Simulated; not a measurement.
# HfFeO3, HSE06: a self-consistent calculation at fixed positions

Program: an electronic-structure code (development build), plane waves with its own PAW datasets. The cell is a known structure type with other elements put in, at an estimated volume. It was generated, and needn't be a real material.

## Input

Lengths are in Å, energies in eV and positions fractional. Keys for the starting density, mixing and convergence are left out.

```yaml
crystal:
  lattice:
    - [3.57545335, 0.0, 0.0]
    - [0.0, 3.57545335, 0.0]
    - [0.0, 0.0, 3.5917226]
  atoms:
    - { symbol: Hf, position: [0.0, 0.0, 0.0] }
    - { symbol: Fe, position: [0.5, 0.5, 0.5], spin: 4.0 }
    - { symbol: O, position: [0.5, 0.5, 0.0] }
    - { symbol: O, position: [0.5, 0.0, 0.5] }
    - { symbol: O, position: [0.0, 0.5, 0.5] }
kpoints:
  mp_grid: { grid: [5, 5, 5], shift: [0, 0, 0] }
magnetization:
  spin_polarized: true
scf:
  occupations: { method: gaussian, width: 0.0157 }
hamiltonian:
  pseudopotentials: { kind: paw }
  xc: hse06
basis:
  ecutwfc: 420
```

## Result

- Free energy: -21902.2373 eV per cell, -4380.4475 eV per atom (its zero depends on the PAW datasets)
- Energy extrapolated to zero smearing: -21902.2370 eV per cell
- Valence electrons: 60
- k-points at the start of the run: 18
- Spin: collinear
- Total spin moment of the cell: about 0.1 μB

Electrons near each atom are the smooth valence density's integral over a sphere (radii in Å: Hf 1.40, Fe 1.40, O 0.95). The spheres may overlap, only waves up to 11 Å⁻¹ are summed, and the values aren't ionic charges. The spin moments are the program's own, from other spheres that don't overlap.

| Atom | Electrons | Spin moment, μB |
|---|---|---|
| Hf 1 | 23.50 | -0.03 |
| Fe 2 | 18.88 | 0.15 |
| O 3 | 5.88 | 0.00 |
| O 4 | 5.89 | 0.01 |
| O 5 | 5.89 | 0.01 |

Long-wave Fourier components of the smooth valence density, as its integral over the cell times exp(-iG·r), in electrons:

| h k l | d, Å | Re | Im |
|---|---|---|---|
| 0 0 1 | 3.592 | 1.61 | 0.00 |
| 0 1 0 | 3.575 | 1.59 | 0.00 |
| 1 0 0 | 3.575 | 1.59 | 0.00 |
| 0 1 1 | 2.534 | 21.6 | 0.00 |
| 0 1 -1 | 2.534 | 21.6 | 0.00 |
| 1 0 1 | 2.534 | 21.6 | 0.00 |
| 1 0 -1 | 2.534 | 21.6 | 0.00 |
| 1 1 0 | 2.528 | 21.5 | 0.00 |
| 1 -1 0 | 2.528 | 21.5 | 0.00 |
| 1 1 1 | 2.067 | 13.4 | 0.00 |
| 1 1 -1 | 2.067 | 13.4 | 0.00 |
| 1 -1 1 | 2.067 | 13.4 | 0.00 |
| 1 -1 -1 | 2.067 | 13.4 | 0.00 |
| 0 0 2 | 1.796 | 25.8 | 0.00 |

This state isn't known to be the ground state. A hybrid can settle in a wrong state on a partly filled d or f shell, so these values are doubtful.
